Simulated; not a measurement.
# S2, r2SCAN: a self-consistent calculation at fixed positions

Program: an electronic-structure code (development build), plane waves with its own PAW datasets. The system is an isolated atom, molecule or cluster in a periodic box.

## Input

Lengths are in Å, energies in eV and positions fractional. Keys for the starting density, mixing and convergence are left out.

```yaml
crystal:
  lattice:
    - [9.579744, 0.0, 0.0]
    - [0.0, 8.444564, 0.0]
    - [0.0, 0.0, 9.422041]
  atoms:
    - { symbol: S, position: [0.610157412, 0.552465983, 0.408847126], spin: 0.5 }
    - { symbol: S, position: [0.389842588, 0.447534017, 0.591152874], spin: 0.5 }
kpoints:
  mp_grid: { grid: [1, 1, 1], shift: [0.0, 0.0, 0.0] }
magnetization:
  spin_polarized: true
scf:
  occupations: { method: gaussian, width: 0.0188 }
hamiltonian:
  pseudopotentials: { kind: paw }
  xc: r2scan
basis:
  ecutwfc: 500
total_charge: 1
```

## Result

- Free energy: -1799.8048 eV per cell, -899.9024 eV per atom (its zero depends on the PAW datasets)
- Energy extrapolated to zero smearing: -1799.8048 eV per cell
- Valence electrons: 11
- k-points at the start of the run: 1 (the crystal's symmetry wasn't imposed)
- Spin: collinear
- Total spin moment of the cell: about 5.0 μB

Electrons near each atom are the smooth valence density's integral over a sphere (radii in Å: S 1.32). The spheres may overlap, only waves up to 11 Å⁻¹ are summed, and the values aren't ionic charges. The spin moments are the program's own, from other spheres that don't overlap.

| Atom | Electrons | Spin moment, μB |
|---|---|---|
| S 1 | 4.52 | 1.98 |
| S 2 | 4.52 | 1.98 |

Long-wave Fourier components of the smooth valence density, as its integral over the cell times exp(-iG·r), in electrons:

| h k l | d, Å | Re | Im |
|---|---|---|---|
| 1 0 0 | 9.580 | -7.83 | 0.00 |
| 0 0 1 | 9.422 | -8.52 | 0.00 |
| 0 1 0 | 8.445 | -9.42 | 0.00 |
| 1 0 1 | 6.718 | 9.34 | 0.00 |
| 1 0 -1 | 6.718 | 2.86 | 0.00 |
| 1 1 0 | 6.335 | 4.81 | 0.00 |
| 1 -1 0 | 6.335 | 8.62 | 0.00 |
| 0 1 1 | 6.288 | 8.93 | 0.00 |
| 0 1 -1 | 6.288 | 5.69 | 0.00 |
| 1 1 1 | 5.257 | -7.67 | 0.00 |
| 1 1 -1 | 5.257 | 0.11 | 0.00 |
| 1 -1 1 | 5.257 | -8.34 | 0.00 |
| 1 -1 -1 | 5.257 | -5.05 | 0.00 |
| 2 0 0 | 4.790 | 1.54 | 0.00 |

This state isn't known to be the ground state.
